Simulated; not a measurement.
# W4B4, PBE: a self-consistent calculation at fixed positions

Program: an electronic-structure code (development build), plane waves with its own PAW datasets. The cell is a known structure type with other elements put in, at an estimated volume. It was generated, and needn't be a real material.

## Input

Lengths are in Å, energies in eV and positions fractional. Keys for the starting density, mixing and convergence are left out.

```yaml
crystal:
  lattice:
    - [4.384446, 0.0, 0.0]
    - [0.0, 5.944369, 0.0]
    - [0.0, 0.0, 3.186917]
  atoms:
    - { symbol: W, position: [0.125, 0.18, 0.25] }
    - { symbol: W, position: [0.875, 0.82, 0.75] }
    - { symbol: W, position: [0.625, 0.32, 0.75] }
    - { symbol: W, position: [0.375, 0.68, 0.25] }
    - { symbol: B, position: [0.61, 0.04, 0.25] }
    - { symbol: B, position: [0.39, 0.96, 0.75] }
    - { symbol: B, position: [0.11, 0.46, 0.75] }
    - { symbol: B, position: [0.89, 0.54, 0.25] }
kpoints:
  mp_grid: { grid: [4, 3, 6], shift: [0.0, 0.5, 0.5] }
magnetization:
  spin_polarized: false
scf:
  occupations: { method: fermi_dirac }
  lower_state_search: "off"
hamiltonian:
  pseudopotentials: { kind: paw }
  xc: pbe
basis:
  ecutwfc: 420
```

## Result

- Free energy: -42165.4522 eV per cell, -5270.6815 eV per atom (its zero depends on the PAW datasets)
- Energy extrapolated to zero smearing: -42165.3851 eV per cell
- Valence electrons: 68
- k-points at the start of the run: 18
- Spin: not polarised

Electrons near each atom are the smooth valence density's integral over a sphere (radii in Å: W 1.40, B 1.15). The spheres may overlap, only waves up to 11 Å⁻¹ are summed, and the values aren't ionic charges.

| Atom | Electrons |
|---|---|
| W 1 | 12.87 |
| W 2 | 12.87 |
| W 3 | 12.87 |
| W 4 | 12.87 |
| B 5 | 3.36 |
| B 6 | 3.36 |
| B 7 | 3.36 |
| B 8 | 3.36 |

Long-wave Fourier components of the smooth valence density, as its integral over the cell times exp(-iG·r), in electrons:

| h k l | d, Å | Re | Im |
|---|---|---|---|
| 1 1 0 | 3.529 | 5.31 | 0.00 |
| 1 -1 0 | 3.529 | 5.31 | 0.00 |
| 0 2 0 | 2.972 | -13.8 | 0.00 |
| 1 0 1 | 2.578 | -14.3 | 0.00 |
| 1 0 -1 | 2.578 | 14.3 | 0.00 |
| 1 2 0 | 2.460 | -11.0 | 0.00 |
| 1 -2 0 | 2.460 | 11.0 | 0.00 |
| 1 1 1 | 2.365 | -12.8 | 0.00 |
| 1 1 -1 | 2.365 | 12.8 | 0.00 |
| 1 -1 1 | 2.365 | 12.8 | 0.00 |
| 1 -1 -1 | 2.365 | -12.8 | 0.00 |
| 2 0 0 | 2.192 | 0.52 | 0.00 |
| 0 2 1 | 2.174 | -15.5 | 0.00 |
| 0 2 -1 | 2.174 | 15.5 | 0.00 |

This state isn't known to be the ground state.
